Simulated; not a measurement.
# H2Tm, r2SCAN: a self-consistent calculation at fixed positions

Program: an electronic-structure code (development build), plane waves with its own PAW datasets. The cell is a known structure type with other elements put in, at an estimated volume. It was generated, and needn't be a real material.

## Input

Lengths are in Å, energies in eV and positions fractional. Keys for the starting density, mixing and convergence are left out.

```yaml
crystal:
  lattice:
    - [0.0, 2.461265, 2.461265]
    - [2.461265, 0.0, 2.461265]
    - [2.461265, 2.461265, 0.0]
  atoms:
    - { symbol: H, position: [0.25, 0.25, 0.25] }
    - { symbol: H, position: [0.75, 0.75, 0.75] }
    - { symbol: Tm, position: [0.0, 0.0, 0.0] }
kpoints:
  mp_grid: { grid: [6, 6, 6], shift: [0.0, 0.0, 0.0] }
magnetization:
  spin_polarized: false
scf:
  occupations: { method: fermi_dirac }
  lower_state_search: "off"
hamiltonian:
  pseudopotentials: { kind: paw }
  xc: r2scan
basis:
  ecutwfc: 500
```

## Result

- Free energy: -12955.8228 eV per cell, -4318.6076 eV per atom (its zero depends on the PAW datasets)
- Energy extrapolated to zero smearing: -12955.6871 eV per cell
- Valence electrons: 25
- k-points at the start of the run: 16
- Spin: not polarised

Electrons near each atom are the smooth valence density's integral over a sphere (radii in Å: H 0.66, Tm 1.40). The spheres may overlap, only waves up to 11 Å⁻¹ are summed, and the values aren't ionic charges.

| Atom | Electrons |
|---|---|
| H 1 | 0.74 |
| H 2 | 0.74 |
| Tm 3 | 20.99 |

Long-wave Fourier components of the smooth valence density, as its integral over the cell times exp(-iG·r), in electrons:

| h k l | d, Å | Re | Im |
|---|---|---|---|
| 0 0 1 | 2.842 | 15.3 | 0.00 |
| 0 1 0 | 2.842 | 15.3 | 0.00 |
| 1 0 0 | 2.842 | 15.3 | 0.00 |
| 1 1 1 | 2.842 | 15.3 | 0.00 |
| 0 1 1 | 2.461 | 12.5 | 0.00 |
| 1 0 1 | 2.461 | 12.5 | 0.00 |
| 1 1 0 | 2.461 | 12.5 | 0.00 |
| 0 1 -1 | 1.740 | 10.8 | 0.00 |
| 1 0 -1 | 1.740 | 10.8 | 0.00 |
| 1 1 2 | 1.740 | 10.8 | 0.00 |
| 1 2 1 | 1.740 | 10.8 | 0.00 |
| 1 -1 0 | 1.740 | 10.8 | 0.00 |
| 2 1 1 | 1.740 | 10.8 | 0.00 |
| 0 1 2 | 1.484 | 8.00 | 0.00 |

This state isn't known to be the ground state.
